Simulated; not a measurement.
# Mn4Pr2, PBEsol: a self-consistent calculation at fixed positions

Program: an electronic-structure code (development build), plane waves with its own PAW datasets. The cell is a known structure type with other elements put in, at an estimated volume. It was generated, and needn't be a real material.

## Input

Lengths are in Å, energies in eV and positions fractional. Keys for the starting density, mixing and convergence are left out.

```yaml
crystal:
  lattice:
    - [-2.244121, 3.381552, 3.928172]
    - [4.488242, 0.0, 0.0]
    - [2.244121, 3.381552, -3.928172]
  atoms:
    - { symbol: Mn, position: [0.216, 0.165, 0.886] }
    - { symbol: Mn, position: [0.614, 0.165, 0.284] }
    - { symbol: Mn, position: [0.784, 0.835, 0.114] }
    - { symbol: Mn, position: [0.386, 0.835, 0.716] }
    - { symbol: Pr, position: [0.788, 0.538, 0.712] }
    - { symbol: Pr, position: [0.212, 0.462, 0.288] }
kpoints:
  mp_grid: { grid: [4, 5, 4], shift: [0.5, 0.5, 0.5] }
magnetization:
  spin_polarized: false
scf:
  occupations: { method: fermi_dirac, width: 0.0979 }
  lower_state_search: "off"
hamiltonian:
  pseudopotentials: { kind: paw }
  xc: pbesol
basis:
  ecutwfc: 420
```

## Result

- Free energy: -29153.2945 eV per cell, -4858.8824 eV per atom (its zero depends on the PAW datasets)
- Energy extrapolated to zero smearing: -29152.8528 eV per cell
- Valence electrons: 86
- k-points at the start of the run: 26
- Spin: not polarised

Electrons near each atom are the smooth valence density's integral over a sphere (radii in Å: Mn 1.40, Pr 1.40). The spheres may overlap, only waves up to 11 Å⁻¹ are summed, and the values aren't ionic charges.

| Atom | Electrons |
|---|---|
| Mn 1 | 14.37 |
| Mn 2 | 14.37 |
| Mn 3 | 14.37 |
| Mn 4 | 14.37 |
| Pr 5 | 10.47 |
| Pr 6 | 10.47 |

Long-wave Fourier components of the smooth valence density, as its integral over the cell times exp(-iG·r), in electrons:

| h k l | d, Å | Re | Im |
|---|---|---|---|
| 0 0 1 | 5.125 | 9.74 | 0.00 |
| 1 0 0 | 5.125 | -9.74 | 0.00 |
| 1 0 -1 | 3.928 | -9.38 | 0.00 |
| 0 1 0 | 3.897 | 9.48 | 0.00 |
| 1 -1 -1 | 3.897 | 9.48 | 0.00 |
| 1 0 1 | 3.382 | 22.7 | 0.00 |
| 1 -1 -2 | 2.708 | 15.0 | 0.00 |
| 0 1 -1 | 2.708 | 15.0 | 0.00 |
| 1 1 0 | 2.708 | -15.0 | 0.00 |
| 2 -1 -1 | 2.708 | -15.0 | 0.00 |
| 0 0 2 | 2.563 | -22.0 | 0.00 |
| 2 0 0 | 2.563 | -22.0 | 0.00 |
| 0 1 2 | 2.554 | 23.4 | 0.00 |
| 1 1 1 | 2.554 | 23.4 | 0.00 |

This state isn't known to be the ground state.
